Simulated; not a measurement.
# Se8Cu4Ce4, PBE: a self-consistent calculation at fixed positions

Program: an electronic-structure code (development build), plane waves with its own PAW datasets. The cell is strained, with displaced atoms. It was generated, and needn't be a real material.

## Input

Lengths are in Å, energies in eV and positions fractional. Keys for the starting density, mixing and convergence are left out.

```yaml
crystal:
  lattice:
    - [6.765336, -0.020302, 0.023638]
    - [-0.022608, 7.412729, 0.054262]
    - [-0.897313, 0.053962, 7.0492]
  atoms:
    - { symbol: Se, position: [0.56662, 0.288094, 0.025915] }
    - { symbol: Se, position: [0.403309, 0.758076, 0.45701] }
    - { symbol: Se, position: [0.365934, 0.708395, 0.990792] }
    - { symbol: Se, position: [0.577036, 0.216028, 0.539517] }
    - { symbol: Se, position: [0.104383, 0.370802, 0.224855] }
    - { symbol: Se, position: [0.935706, 0.863081, 0.237821] }
    - { symbol: Se, position: [0.87763, 0.626025, 0.692661] }
    - { symbol: Se, position: [0.101641, 0.115651, 0.787007] }
    - { symbol: Cu, position: [0.096361, 0.654264, 0.075656] }
    - { symbol: Cu, position: [0.887055, 0.161963, 0.421174] }
    - { symbol: Cu, position: [0.89559, 0.3616, 0.915351] }
    - { symbol: Cu, position: [0.114739, 0.864695, 0.5782] }
    - { symbol: Ce, position: [0.283533, 0.074054, 0.184912] }
    - { symbol: Ce, position: [0.682063, 0.560381, 0.30536] }
    - { symbol: Ce, position: [0.630046, 0.927604, 0.811272] }
    - { symbol: Ce, position: [0.351962, 0.492316, 0.701556] }
kpoints:
  mp_grid: { grid: [3, 3, 3], shift: [0.0, 0.5, 0.5] }
magnetization:
  spin_polarized: false
scf:
  occupations: { method: fermi_dirac }
  lower_state_search: "off"
hamiltonian:
  pseudopotentials: { kind: paw }
  xc: pbe
basis:
  ecutwfc: 420
```

## Result

- Free energy: -96571.2269 eV per cell, -6035.7017 eV per atom (its zero depends on the PAW datasets)
- Energy extrapolated to zero smearing: -96570.6674 eV per cell
- Valence electrons: 252
- k-points at the start of the run: 14
- Spin: not polarised

Electrons near each atom are the smooth valence density's integral over a sphere (radii in Å: Se 1.40, Cu 1.40, Ce 1.40). The spheres may overlap, only waves up to 11 Å⁻¹ are summed, and the values aren't ionic charges.

| Atom | Electrons |
|---|---|
| Se 1 | 15.20 |
| Se 2 | 15.30 |
| Se 3 | 15.64 |
| Se 4 | 15.17 |
| Se 5 | 15.29 |
| Se 6 | 15.26 |
| Se 7 | 15.14 |
| Se 8 | 15.07 |
| Cu 9 | 19.14 |
| Cu 10 | 18.35 |
| Cu 11 | 18.50 |
| Cu 12 | 18.57 |
| Ce 13 | 9.44 |
| Ce 14 | 9.36 |
| Ce 15 | 9.31 |
| Ce 16 | 9.46 |

Long-wave Fourier components of the smooth valence density, as its integral over the cell times exp(-iG·r), in electrons:

| h k l | d, Å | Re | Im |
|---|---|---|---|
| 0 1 0 | 7.412 | -5.15 | 3.79 |
| 0 0 1 | 7.052 | 3.53 | -1.90 |
| 1 0 0 | 6.714 | 36.7 | -9.05 |
| 1 0 -1 | 5.191 | 9.00 | -4.01 |
| 0 1 1 | 5.147 | -29.6 | -3.33 |
| 0 1 -1 | 5.072 | -31.4 | -6.34 |
| 1 -1 0 | 4.987 | -27.3 | -8.77 |
| 1 1 0 | 4.966 | 36.1 | -3.76 |
| 1 0 1 | 4.589 | -0.52 | -16.6 |
| 1 -1 -1 | 4.280 | -27.4 | 4.13 |
| 1 1 -1 | 4.224 | -32.6 | 3.89 |
| 1 1 1 | 3.914 | -8.72 | 1.59 |
| 1 -1 1 | 3.890 | -7.74 | 0.57 |
| 0 2 0 | 3.706 | -45.8 | -5.88 |

This state isn't known to be the ground state.
